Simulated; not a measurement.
# PtCoO2, PBE with spin-orbit coupling: a self-consistent calculation at fixed positions

Program: an electronic-structure code (development build), plane waves with its own PAW datasets. The cell is a known structure type with other elements put in, then strained and with its atoms displaced. It was generated, and needn't be a real material.

## Input

Lengths are in Å, energies in eV and positions fractional. Keys for the starting density, mixing and convergence are left out.

```yaml
crystal:
  lattice:
    - [1.397755, 2.497368, -0.125863]
    - [-1.391793, 2.493926, -0.086958]
    - [-0.083489, -1.921171, 6.087402]
  atoms:
    - { symbol: Pt, position: [0.058933, 0.963673, 0.017997] }
    - { symbol: Co, position: [0.535493, 0.61449, 0.513078], spin: 3, spin_axis: [-0.01308, -0.30094, 0.95355] }
    - { symbol: O, position: [0.091414, 0.119083, 0.385179] }
    - { symbol: O, position: [0.892729, 0.926412, 0.645915] }
kpoints:
  mp_grid: { grid: [7, 7, 3], shift: [0.0, 0.0, 0.5] }
magnetization:
  noncollinear: true
  spin_orbit: true
scf:
  occupations: { method: fermi_dirac }
hamiltonian:
  pseudopotentials: { kind: paw_fr }
  xc: pbe
basis:
  ecutwfc: 420
```

## Result

- Free energy: -18813.9285 eV per cell, -4703.4821 eV per atom (its zero depends on the PAW datasets)
- Energy extrapolated to zero smearing: -18813.8747 eV per cell
- Valence electrons: 47
- k-points at the start of the run: 147
- Spin: spinor wavefunctions, with every site's spin moment under 0.01 μB

Electrons near each atom are the smooth valence density's integral over a sphere (radii in Å: Pt 1.40, Co 1.39, O 0.95). The spheres may overlap, only waves up to 11 Å⁻¹ are summed, and the values aren't ionic charges.

| Atom | Electrons |
|---|---|
| Pt 1 | 16.80 |
| Co 2 | 19.87 |
| O 3 | 5.97 |
| O 4 | 5.87 |

Long-wave Fourier components of the smooth valence density, as its integral over the cell times exp(-iG·r), in electrons:

| h k l | d, Å | Re | Im |
|---|---|---|---|
| 0 0 1 | 5.998 | -7.39 | 0.24 |
| 0 0 2 | 2.999 | 22.3 | -4.35 |
| 1 1 -1 | 2.494 | 4.97 | 8.29 |
| 0 1 0 | 2.405 | 5.92 | 8.29 |
| 1 0 0 | 2.391 | 2.99 | -0.27 |
| 1 0 -1 | 2.389 | 18.0 | -3.78 |
| 0 1 -1 | 2.359 | 15.4 | -3.66 |
| 1 1 0 | 2.348 | 16.8 | -10.1 |
| 1 1 -2 | 2.261 | 8.51 | -7.46 |
| 0 1 1 | 2.124 | 7.80 | -4.97 |
| 1 0 1 | 2.084 | 9.29 | -5.89 |
| 1 0 -2 | 2.080 | -7.01 | -1.41 |
| 0 1 -2 | 2.032 | -6.16 | 7.77 |
| 0 0 3 | 1.999 | 1.29 | -1.17 |

This state isn't known to be the ground state.
